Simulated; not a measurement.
# NbF6Cl2, a composed functional: a self-consistent calculation at fixed positions

Program: an electronic-structure code (development build), plane waves with its own PAW datasets. The cell is a known structure type with other elements put in, at an estimated volume. It was generated, and needn't be a real material.

## Input

Lengths are in Å, energies in eV and positions fractional. Keys for the starting density, mixing and convergence are left out.

```yaml
crystal:
  lattice:
    - [2.818787, 4.88228, 0.0]
    - [-2.818787, 4.88228, 0.0]
    - [0.0, 0.0, 4.457946]
  atoms:
    - { symbol: Nb, position: [0.0, 0.0, 0.0] }
    - { symbol: F, position: [0.156, 0.688, 0.202] }
    - { symbol: F, position: [0.156, 0.156, 0.202] }
    - { symbol: F, position: [0.688, 0.156, 0.202] }
    - { symbol: F, position: [0.844, 0.312, 0.798] }
    - { symbol: F, position: [0.312, 0.844, 0.798] }
    - { symbol: F, position: [0.844, 0.844, 0.798] }
    - { symbol: Cl, position: [0.33333, 0.33334, 0.669] }
    - { symbol: Cl, position: [0.66667, 0.66666, 0.331] }
kpoints:
  mp_grid: { grid: [2, 2, 3], shift: [0, 0, 0] }
magnetization:
  spin_polarized: false
scf:
  occupations: { method: fermi_dirac }
hamiltonian:
  pseudopotentials: { kind: paw }
  xc: { preset: r2scan0, exx: 0.327 }
basis:
  ecutwfc: 500
```

## Result

The hybrid ran on the mesh above. Its free energy and density were then corrected to a 4×4×4 mesh, by adding the change that an r2SCAN run showed between the two meshes.

- Free energy: -11577.8389 eV per cell, -1286.4265 eV per atom (its zero depends on the PAW datasets)
- Valence electrons: 69
- k-points at the start of the run: 4
- Spin: not polarised

Electrons near each atom are the smooth valence density's integral over a sphere (radii in Å: Nb 1.40, F 0.96, Cl 1.28). The spheres may overlap, only waves up to 11 Å⁻¹ are summed, and the values aren't ionic charges.

| Atom | Electrons |
|---|---|
| Nb 1 | 14.28 |
| F 2 | 6.88 |
| F 3 | 6.88 |
| F 4 | 6.88 |
| F 5 | 6.88 |
| F 6 | 6.88 |
| F 7 | 6.88 |
| Cl 8 | 5.69 |
| Cl 9 | 5.69 |

Long-wave Fourier components of the smooth valence density, as its integral over the cell times exp(-iG·r), in electrons:

| h k l | d, Å | Re | Im |
|---|---|---|---|
| 0 1 0 | 4.882 | 13.6 | 0.00 |
| 1 0 0 | 4.882 | 13.6 | 0.00 |
| 1 1 0 | 4.882 | 13.6 | 0.00 |
| 0 0 1 | 4.458 | 15.5 | 0.00 |
| 0 1 1 | 3.292 | 9.03 | 0.00 |
| 0 1 -1 | 3.292 | 13.9 | 0.00 |
| 1 0 1 | 3.292 | 9.03 | 0.00 |
| 1 0 -1 | 3.292 | 13.9 | 0.00 |
| 1 1 1 | 3.292 | 13.9 | 0.00 |
| 1 1 -1 | 3.292 | 9.03 | 0.00 |
| 1 2 0 | 2.819 | 1.91 | 0.00 |
| 1 -1 0 | 2.819 | 1.91 | 0.00 |
| 2 1 0 | 2.819 | 1.91 | 0.00 |
| 0 2 0 | 2.441 | -11.4 | 0.00 |

This state isn't known to be the ground state.
